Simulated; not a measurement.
# ThF6Rb2, PBE: a self-consistent calculation at fixed positions

Program: an electronic-structure code (development build), plane waves with its own PAW datasets. The cell is a known structure type with other elements put in, at an estimated volume. It was generated, and needn't be a real material.

## Input

Lengths are in Å, energies in eV and positions fractional. Keys for the starting density, mixing and convergence are left out.

```yaml
crystal:
  lattice:
    - [6.323077, 0.0, 0.0]
    - [-3.161538, 5.475945, 0.0]
    - [0.0, 0.0, 4.963419]
  atoms:
    - { symbol: Th, position: [0.0, 0.0, 0.0] }
    - { symbol: F, position: [0.167, 0.833, 0.206] }
    - { symbol: F, position: [0.167, 0.334, 0.206] }
    - { symbol: F, position: [0.666, 0.833, 0.206] }
    - { symbol: F, position: [0.833, 0.167, 0.794] }
    - { symbol: F, position: [0.334, 0.167, 0.794] }
    - { symbol: F, position: [0.833, 0.666, 0.794] }
    - { symbol: Rb, position: [0.3333, 0.6667, 0.691] }
    - { symbol: Rb, position: [0.6667, 0.3333, 0.309] }
kpoints:
  mp_grid: { grid: [4, 4, 4], shift: [0.0, 0.0, 0.0] }
magnetization:
  spin_polarized: false
scf:
  occupations: { method: fermi_dirac, width: 0.0686 }
  lower_state_search: "off"
hamiltonian:
  pseudopotentials: { kind: paw }
  xc: pbe
basis:
  ecutwfc: 420
```

## Result

- Free energy: -24632.0948 eV per cell, -2736.8994 eV per atom (its zero depends on the PAW datasets)
- Energy extrapolated to zero smearing: -24632.0948 eV per cell
- Valence electrons: 72
- k-points at the start of the run: 24
- Spin: not polarised

Electrons near each atom are the smooth valence density's integral over a sphere (radii in Å: Th 1.40, F 0.96, Rb 1.40). The spheres may overlap, only waves up to 11 Å⁻¹ are summed, and the values aren't ionic charges.

| Atom | Electrons |
|---|---|
| Th 1 | 9.28 |
| F 2 | 6.76 |
| F 3 | 6.76 |
| F 4 | 6.76 |
| F 5 | 6.76 |
| F 6 | 6.76 |
| F 7 | 6.76 |
| Rb 8 | 7.45 |
| Rb 9 | 7.45 |

Long-wave Fourier components of the smooth valence density, as the integral over the cell of the density times exp(-iG·r), in electrons:

| h k l | d, Å | Re | Im |
|---|---|---|---|
| 0 1 0 | 5.476 | 7.83 | 0.00 |
| 1 0 0 | 5.476 | 7.83 | 0.00 |
| 1 -1 0 | 5.476 | 7.83 | 0.00 |
| 0 0 1 | 4.963 | 13.6 | 0.00 |
| 0 1 1 | 3.678 | 10.8 | 0.00 |
| 0 1 -1 | 3.678 | 7.30 | 0.00 |
| 1 0 1 | 3.678 | 7.30 | 0.00 |
| 1 0 -1 | 3.678 | 10.8 | 0.00 |
| 1 -1 1 | 3.678 | 10.8 | 0.00 |
| 1 -1 -1 | 3.678 | 7.30 | 0.00 |
| 1 1 0 | 3.162 | 1.95 | 0.00 |
| 1 -2 0 | 3.162 | 1.95 | 0.00 |
| 2 -1 0 | 3.162 | 1.95 | 0.00 |
| 0 2 0 | 2.738 | -16.1 | 0.00 |

This state isn't known to be the ground state.
